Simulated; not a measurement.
# Al2C2Mg, a composed functional: a self-consistent calculation at fixed positions

Program: an electronic-structure code (development build), plane waves with its own PAW datasets. The cell is strained, with displaced atoms. It was generated, and needn't be a real material.

## Input

Lengths are in Å, energies in eV and positions fractional. Keys for the starting density, mixing and convergence are left out.

```yaml
crystal:
  lattice:
    - [3.434702, -0.001613, -0.006812]
    - [-1.718748, 2.988957, -0.015182]
    - [-0.011734, -0.036971, 6.149212]
  atoms:
    - { symbol: Al, position: [0.297739, 0.636813, 0.410655] }
    - { symbol: Al, position: [0.676149, 0.35694, 0.604334] }
    - { symbol: C, position: [0.283594, 0.665979, 0.745528] }
    - { symbol: C, position: [0.669324, 0.351123, 0.261229] }
    - { symbol: Mg, position: [0.026894, 0.990952, 0.97694] }
kpoints:
  mp_grid: { grid: [4, 4, 2], shift: [0, 0, 0] }
magnetization:
  spin_polarized: false
scf:
  occupations: { method: gaussian, width: 0.1081 }
hamiltonian:
  pseudopotentials: { kind: paw }
  xc: { exchange: pbesol, correlation: pbesol, exx: { coeff: 0.143 } }
basis:
  ecutwfc: 420
```

## Result

The hybrid ran on the mesh above. Its free energy and density were then corrected to a 6×6×3 mesh, by adding the change that a PBEsol run showed between the two meshes.

- Free energy: -3461.0083 eV per cell, -692.2017 eV per atom (its zero depends on the PAW datasets)
- Valence electrons: 24
- k-points at the start of the run: 20
- Spin: not polarised

Electrons near each atom are the smooth valence density's integral over a sphere (radii in Å: Al 1.40, C 1.06, Mg 1.40). The spheres may overlap, only waves up to 11 Å⁻¹ are summed, and the values aren't ionic charges.

| Atom | Electrons |
|---|---|
| Al 1 | 2.91 |
| Al 2 | 2.96 |
| C 3 | 3.81 |
| C 4 | 3.68 |
| Mg 5 | 8.89 |

Long-wave Fourier components of the smooth valence density, as its integral over the cell times exp(-iG·r), in electrons:

| h k l | d, Å | Re | Im |
|---|---|---|---|
| 0 0 1 | 6.149 | 5.13 | 1.42 |
| 0 0 2 | 3.074 | 2.19 | 2.27 |
| 0 1 0 | 2.988 | 3.68 | 0.58 |
| 1 -1 0 | 2.979 | 3.54 | -2.20 |
| 1 0 0 | 2.977 | 4.92 | -1.52 |
| 0 1 -1 | 2.700 | 10.6 | -0.68 |
| 1 0 -1 | 2.689 | 2.97 | -2.71 |
| 1 -1 1 | 2.684 | 3.97 | -1.17 |
| 1 -1 -1 | 2.678 | 9.71 | -1.62 |
| 0 1 1 | 2.675 | 3.73 | 1.58 |
| 1 0 1 | 2.669 | 10.6 | 0.33 |
| 0 1 -2 | 2.156 | 6.97 | -1.46 |
| 1 0 -2 | 2.149 | 6.63 | -2.40 |
| 1 -1 2 | 2.142 | 7.86 | 0.67 |

This state isn't known to be the ground state.
